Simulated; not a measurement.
# GaClNa2, a composed functional: a self-consistent calculation at fixed positions

Program: an electronic-structure code (development build), plane waves with its own PAW datasets. The cell is a known structure type with other elements put in, then strained and with its atoms displaced. It was generated, and needn't be a real material.

## Input

Lengths are in Å, energies in eV and positions fractional. Keys for the starting density, mixing and convergence are left out.

```yaml
crystal:
  lattice:
    - [2.010068, 3.621564, 0.000108]
    - [-2.099573, 3.673239, 0.044665]
    - [-2.142572, 1.28389, 7.019292]
  atoms:
    - { symbol: Ga, position: [0.502071, 0.991883, 0.528762] }
    - { symbol: Cl, position: [0.063543, 0.991542, 0.998295] }
    - { symbol: Na, position: [0.22513, 0.537341, 0.733312] }
    - { symbol: Na, position: [0.744866, 0.50673, 0.235015] }
kpoints:
  mp_grid: { grid: [5, 5, 3], shift: [0.5, 0.0, 0.5] }
magnetization:
  spin_polarized: false
scf:
  occupations: { method: fermi_dirac, width: 0.0134 }
  lower_state_search: "off"
hamiltonian:
  pseudopotentials: { kind: paw }
  xc:
    exchange: { pbe: { weight: 1.0, kappa: 1.056, mu: 0.1457 } }
    correlation: pbesol
basis:
  ecutwfc: 420
```

## Result

- Free energy: -7783.3949 eV per cell, -1945.8487 eV per atom (its zero depends on the PAW datasets)
- Energy extrapolated to zero smearing: -7783.3948 eV per cell
- Valence electrons: 38
- k-points at the start of the run: 38
- Spin: not polarised

Electrons near each atom are the smooth valence density's integral over a sphere (radii in Å: Ga 1.40, Cl 1.28, Na 1.40). The spheres may overlap, only waves up to 11 Å⁻¹ are summed, and the values aren't ionic charges.

| Atom | Electrons |
|---|---|
| Ga 1 | 11.70 |
| Cl 2 | 6.19 |
| Na 3 | 8.31 |
| Na 4 | 8.26 |

Long-wave Fourier components of the smooth valence density, as its integral over the cell times exp(-iG·r), in electrons:

| h k l | d, Å | Re | Im |
|---|---|---|---|
| 0 0 1 | 6.988 | -5.66 | 2.22 |
| 1 1 0 | 3.585 | -5.15 | -1.92 |
| 0 1 1 | 3.579 | -6.59 | 1.62 |
| 0 0 2 | 3.494 | -0.20 | -6.19 |
| 1 0 0 | 3.486 | -4.81 | -1.45 |
| 1 1 1 | 3.457 | -0.40 | -3.59 |
| 0 1 0 | 3.394 | 0.01 | 2.66 |
| 1 0 -1 | 3.368 | -0.71 | 0.03 |
| 0 1 2 | 3.012 | 25.4 | -1.73 |
| 1 1 -1 | 2.977 | 25.1 | -1.13 |
| 1 0 1 | 2.918 | 24.6 | -0.52 |
| 1 1 2 | 2.768 | -5.55 | 1.74 |
| 1 0 -2 | 2.723 | -5.94 | -4.12 |
| 0 1 -1 | 2.707 | -4.07 | -2.17 |

This state isn't known to be the ground state.
